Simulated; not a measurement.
# PbTlI3, a composed functional: a self-consistent calculation at fixed positions

Program: an electronic-structure code (development build), plane waves with its own PAW datasets. The cell is a known structure type with other elements put in, at an estimated volume. It was generated, and needn't be a real material.

## Input

Lengths are in Å, energies in eV and positions fractional. Keys for the starting density, mixing and convergence are left out.

```yaml
crystal:
  lattice:
    - [5.821049, 0.0, 0.0]
    - [0.0, 5.821049, 0.0]
    - [0.0, 0.0, 5.821049]
  atoms:
    - { symbol: Pb, position: [0.5, 0.5, 0.5] }
    - { symbol: Tl, position: [0.0, 0.0, 0.0] }
    - { symbol: I, position: [0.0, 0.5, 0.5] }
    - { symbol: I, position: [0.5, 0.0, 0.5] }
    - { symbol: I, position: [0.5, 0.5, 0.0] }
kpoints:
  mp_grid: { grid: [3, 3, 3], shift: [0.0, 0.0, 0.0] }
magnetization:
  spin_polarized: false
scf:
  occupations: { method: methfessel_paxton, width: 0.0248 }
  lower_state_search: "off"
hamiltonian:
  pseudopotentials: { kind: paw }
  xc: { exchange: r2scan, correlation: pbe }
basis:
  ecutwfc: 500
```

## Result

- Free energy: -45961.2250 eV per cell, -9192.2450 eV per atom (its zero depends on the PAW datasets)
- Energy extrapolated to zero smearing: -45961.2250 eV per cell
- Valence electrons: 78
- k-points at the start of the run: 4
- Spin: not polarised

Electrons near each atom are the smooth valence density's integral over a sphere (radii in Å: Pb 1.40, Tl 1.40, I 1.40). The spheres may overlap, only waves up to 11 Å⁻¹ are summed, and the values aren't ionic charges.

| Atom | Electrons |
|---|---|
| Pb 1 | 12.09 |
| Tl 2 | 11.06 |
| I 3 | 15.18 |
| I 4 | 15.18 |
| I 5 | 15.18 |

Long-wave Fourier components of the smooth valence density, as the integral over the cell of the density times exp(-iG·r), in electrons:

| h k l | d, Å | Re | Im |
|---|---|---|---|
| 0 0 1 | 5.821 | -15.5 | 0.00 |
| 0 1 0 | 5.821 | -15.5 | 0.00 |
| 1 0 0 | 5.821 | -15.5 | 0.00 |
| 0 1 1 | 4.116 | 5.85 | 0.00 |
| 0 1 -1 | 4.116 | 5.85 | 0.00 |
| 1 0 1 | 4.116 | 5.85 | 0.00 |
| 1 0 -1 | 4.116 | 5.85 | 0.00 |
| 1 1 0 | 4.116 | 5.85 | 0.00 |
| 1 -1 0 | 4.116 | 5.85 | 0.00 |
| 1 1 1 | 3.361 | 32.6 | 0.00 |
| 1 1 -1 | 3.361 | 32.6 | 0.00 |
| 1 -1 1 | 3.361 | 32.6 | 0.00 |
| 1 -1 -1 | 3.361 | 32.6 | 0.00 |
| 0 0 2 | 2.910 | 43.5 | 0.00 |

This state isn't known to be the ground state.
